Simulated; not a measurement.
# P2Mn2Be2, PBE: a self-consistent calculation at fixed positions

Program: an electronic-structure code (development build), plane waves with its own PAW datasets. The cell is a known structure type with other elements put in, at an estimated volume. It was generated, and needn't be a real material.

## Input

Lengths are in Å, energies in eV and positions fractional. Keys for the starting density, mixing and convergence are left out.

```yaml
crystal:
  lattice:
    - [3.716341, 0.0, 0.0]
    - [0.0, 3.716341, 0.0]
    - [0.0, 0.0, 6.164824]
  atoms:
    - { symbol: P, position: [0.0, 0.5, 0.7783] }
    - { symbol: P, position: [0.5, 0.0, 0.2217] }
    - { symbol: Mn, position: [0.0, 0.5, 0.353] }
    - { symbol: Mn, position: [0.5, 0.0, 0.647] }
    - { symbol: Be, position: [0.0, 0.0, 0.0] }
    - { symbol: Be, position: [0.5, 0.5, 0.0] }
kpoints:
  mp_grid: { grid: [5, 5, 3], shift: [0.5, 0.5, 0.5] }
magnetization:
  spin_polarized: false
scf:
  occupations: { method: fermi_dirac }
  lower_state_search: "off"
hamiltonian:
  pseudopotentials: { kind: paw }
  xc: pbe
basis:
  ecutwfc: 420
```

## Result

- Free energy: -9491.9916 eV per cell, -1581.9986 eV per atom (its zero depends on the PAW datasets)
- Energy extrapolated to zero smearing: -9491.8002 eV per cell
- Valence electrons: 44
- k-points at the start of the run: 12
- Spin: not polarised

Electrons near each atom are the smooth valence density's integral over a sphere (radii in Å: P 1.39, Mn 1.40, Be 1.31). The spheres may overlap, only waves up to 11 Å⁻¹ are summed, and the values aren't ionic charges.

| Atom | Electrons |
|---|---|
| P 1 | 4.62 |
| P 2 | 4.62 |
| Mn 3 | 14.10 |
| Mn 4 | 14.10 |
| Be 5 | 1.99 |
| Be 6 | 1.99 |

Long-wave Fourier components of the smooth valence density, as its integral over the cell times exp(-iG·r), in electrons:

| h k l | d, Å | Re | Im |
|---|---|---|---|
| 0 0 1 | 6.165 | -12.1 | 0.00 |
| 0 1 1 | 3.183 | 0.00 | 13.3 |
| 0 1 -1 | 3.183 | 0.00 | -13.3 |
| 1 0 1 | 3.183 | 0.00 | -13.3 |
| 1 0 -1 | 3.183 | 0.00 | 13.3 |
| 0 0 2 | 3.082 | -8.03 | 0.00 |
| 1 1 0 | 2.628 | -20.8 | 0.00 |
| 1 -1 0 | 2.628 | -20.8 | 0.00 |
| 1 1 1 | 2.417 | 10.8 | 0.00 |
| 1 1 -1 | 2.417 | 10.8 | 0.00 |
| 1 -1 1 | 2.417 | 10.8 | 0.00 |
| 1 -1 -1 | 2.417 | 10.8 | 0.00 |
| 0 1 2 | 2.373 | 0.00 | -17.5 |
| 0 1 -2 | 2.373 | 0.00 | 17.5 |

This state isn't known to be the ground state.
